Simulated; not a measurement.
# Yb2Ni2Si4, PBE +U: a self-consistent calculation at fixed positions

Program: an electronic-structure code (development build), plane waves with its own PAW datasets. The cell is a known structure type with other elements put in, at an estimated volume. It was generated, and needn't be a real material.

## Input

Lengths are in Å, energies in eV and positions fractional. Keys for the starting density, mixing and convergence are left out.

```yaml
crystal:
  lattice:
    - [3.92534252, 0.0, 0.0]
    - [1.96267176, -8.15108981, 0.0]
    - [0.0, 0.0, -3.84210954]
  atoms:
    - { symbol: Yb, position: [0.1044, 0.7912, 0.75] }
    - { symbol: Yb, position: [0.8956, 0.2088, 0.25] }
    - { symbol: Ni, position: [0.7509, 0.4982, 0.75] }
    - { symbol: Ni, position: [0.2491, 0.5018, 0.25] }
    - { symbol: Si, position: [0.4646, 0.0708, 0.75] }
    - { symbol: Si, position: [0.5354, 0.9292, 0.25] }
    - { symbol: Si, position: [0.3195, 0.361, 0.75] }
    - { symbol: Si, position: [0.6805, 0.639, 0.25] }
kpoints:
  mp_grid: { grid: [5, 3, 5], shift: [0.0, 0.5, 0.0] }
magnetization:
  spin_polarized: true
scf:
  occupations: { method: fermi_dirac }
hamiltonian:
  pseudopotentials: { kind: paw }
  xc: pbe
  hubbard:
    projectors: all-electron-ortho-atomic
    sites:
      - { species: Ni, l: d, u_eff: 1.58 }
      - { species: Yb, l: f, u_eff: 5.09 }
basis:
  ecutwfc: 420
```

## Result

- Free energy: -41814.9102 eV per cell, -5226.8638 eV per atom (its zero depends on the PAW datasets)
- Energy extrapolated to zero smearing: -41814.8374 eV per cell
- Valence electrons: 100
- k-points at the start of the run: 24
- Spin: collinear, with every site's spin moment under 0.01 μB

Electrons near each atom are the smooth valence density's integral over a sphere (radii in Å: Yb 1.40, Ni 1.38, Si 1.40). The spheres may overlap, only waves up to 11 Å⁻¹ are summed, and the values aren't ionic charges.

| Atom | Electrons |
|---|---|
| Yb 1 | 22.28 |
| Yb 2 | 22.28 |
| Ni 3 | 18.20 |
| Ni 4 | 18.20 |
| Si 5 | 3.82 |
| Si 6 | 3.82 |
| Si 7 | 3.93 |
| Si 8 | 3.93 |

Long-wave Fourier components of the smooth valence density, as its integral over the cell times exp(-iG·r), in electrons:

| h k l | d, Å | Re | Im |
|---|---|---|---|
| 0 1 0 | 8.151 | -21.2 | 0.00 |
| 0 2 0 | 4.075 | -0.77 | 0.00 |
| 1 0 0 | 3.816 | 24.6 | 0.00 |
| 1 1 0 | 3.816 | 24.6 | 0.00 |
| 0 1 1 | 3.475 | -30.5 | 0.00 |
| 0 1 -1 | 3.475 | 30.5 | 0.00 |
| 1 -1 0 | 3.182 | -13.2 | 0.00 |
| 1 2 0 | 3.182 | -13.2 | 0.00 |
| 0 2 1 | 2.796 | -16.5 | 0.00 |
| 0 2 -1 | 2.796 | 16.5 | 0.00 |
| 0 3 0 | 2.717 | -45.8 | 0.00 |
| 1 0 1 | 2.708 | -5.31 | 0.00 |
| 1 0 -1 | 2.708 | 5.31 | 0.00 |
| 1 1 1 | 2.708 | 5.31 | 0.00 |

This state isn't known to be the ground state.
